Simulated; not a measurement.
# Sc10Sn6, BLYP: a self-consistent calculation at fixed positions

Program: an electronic-structure code (development build), plane waves with its own PAW datasets. The cell is strained, with displaced atoms. It was generated, and needn't be a real material.

## Input

Lengths are in Å, energies in eV and positions fractional. Keys for the starting density, mixing and convergence are left out.

```yaml
crystal:
  lattice:
    - [8.27616, 0.107334, 0.021782]
    - [-4.045126, 6.91576, 0.041737]
    - [0.015796, 0.044069, 6.005572]
  atoms:
    - { symbol: Sc, position: [0.20277, 0.981009, 0.2593] }
    - { symbol: Sc, position: [0.212099, 0.239776, 0.768416] }
    - { symbol: Sc, position: [0.971034, 0.24031, 0.253549] }
    - { symbol: Sc, position: [0.815453, 0.039925, 0.787418] }
    - { symbol: Sc, position: [0.775771, 0.741624, 0.285462] }
    - { symbol: Sc, position: [0.044182, 0.797039, 0.766877] }
    - { symbol: Sc, position: [0.324485, 0.675692, 0.974118] }
    - { symbol: Sc, position: [0.636947, 0.348743, 0.522934] }
    - { symbol: Sc, position: [0.655096, 0.318546, 0.944128] }
    - { symbol: Sc, position: [0.305152, 0.661338, 0.521592] }
    - { symbol: Sn, position: [0.632532, 0.018689, 0.243298] }
    - { symbol: Sn, position: [0.554091, 0.567327, 0.699499] }
    - { symbol: Sn, position: [0.00709, 0.596756, 0.254361] }
    - { symbol: Sn, position: [0.444104, 0.040451, 0.723283] }
    - { symbol: Sn, position: [0.341025, 0.372082, 0.26834] }
    - { symbol: Sn, position: [0.015954, 0.399276, 0.658493] }
kpoints:
  mp_grid: { grid: [3, 3, 3], shift: [0.5, 0.0, 0.0] }
magnetization:
  spin_polarized: false
scf:
  occupations: { method: fermi_dirac, width: 0.024 }
  lower_state_search: "off"
hamiltonian:
  pseudopotentials: { kind: paw }
  xc: blyp
basis:
  ecutwfc: 420
```

## Result

- Free energy: -57661.3287 eV per cell, -3603.8330 eV per atom (its zero depends on the PAW datasets)
- Energy extrapolated to zero smearing: -57661.3205 eV per cell
- Valence electrons: 194
- k-points at the start of the run: 14
- Spin: not polarised

Electrons near each atom are the smooth valence density's integral over a sphere (radii in Å: Sc 1.40, Sn 1.40). The spheres may overlap, only waves up to 11 Å⁻¹ are summed, and the values aren't ionic charges.

| Atom | Electrons |
|---|---|
| Sc 1 | 9.59 |
| Sc 2 | 9.73 |
| Sc 3 | 9.88 |
| Sc 4 | 9.60 |
| Sc 5 | 9.54 |
| Sc 6 | 9.50 |
| Sc 7 | 9.64 |
| Sc 8 | 10.06 |
| Sc 9 | 9.82 |
| Sc 10 | 9.99 |
| Sn 11 | 12.58 |
| Sn 12 | 12.72 |
| Sn 13 | 12.72 |
| Sn 14 | 12.76 |
| Sn 15 | 12.58 |
| Sn 16 | 12.86 |

Long-wave Fourier components of the smooth valence density, as the integral over the cell of the density times exp(-iG·r), in electrons:

| h k l | d, Å | Re | Im |
|---|---|---|---|
| 1 0 0 | 7.198 | -3.76 | -6.85 |
| 1 -1 0 | 7.034 | -12.6 | 3.55 |
| 0 1 0 | 6.967 | -12.5 | -10.3 |
| 0 0 1 | 6.005 | -12.7 | 4.60 |
| 1 0 1 | 4.638 | 3.61 | -9.40 |
| 1 0 -1 | 4.584 | -2.69 | 12.0 |
| 0 1 1 | 4.582 | 17.4 | -0.66 |
| 1 -1 -1 | 4.574 | -2.71 | 0.98 |
| 1 -1 1 | 4.560 | 0.16 | -0.19 |
| 0 1 -1 | 4.516 | 6.10 | 2.29 |
| 2 -1 0 | 4.137 | -4.94 | 2.31 |
| 1 1 0 | 4.096 | 2.40 | 11.4 |
| 1 -2 0 | 4.006 | -14.0 | -0.09 |
| 2 0 0 | 3.599 | 3.41 | -8.00 |

This state isn't known to be the ground state.
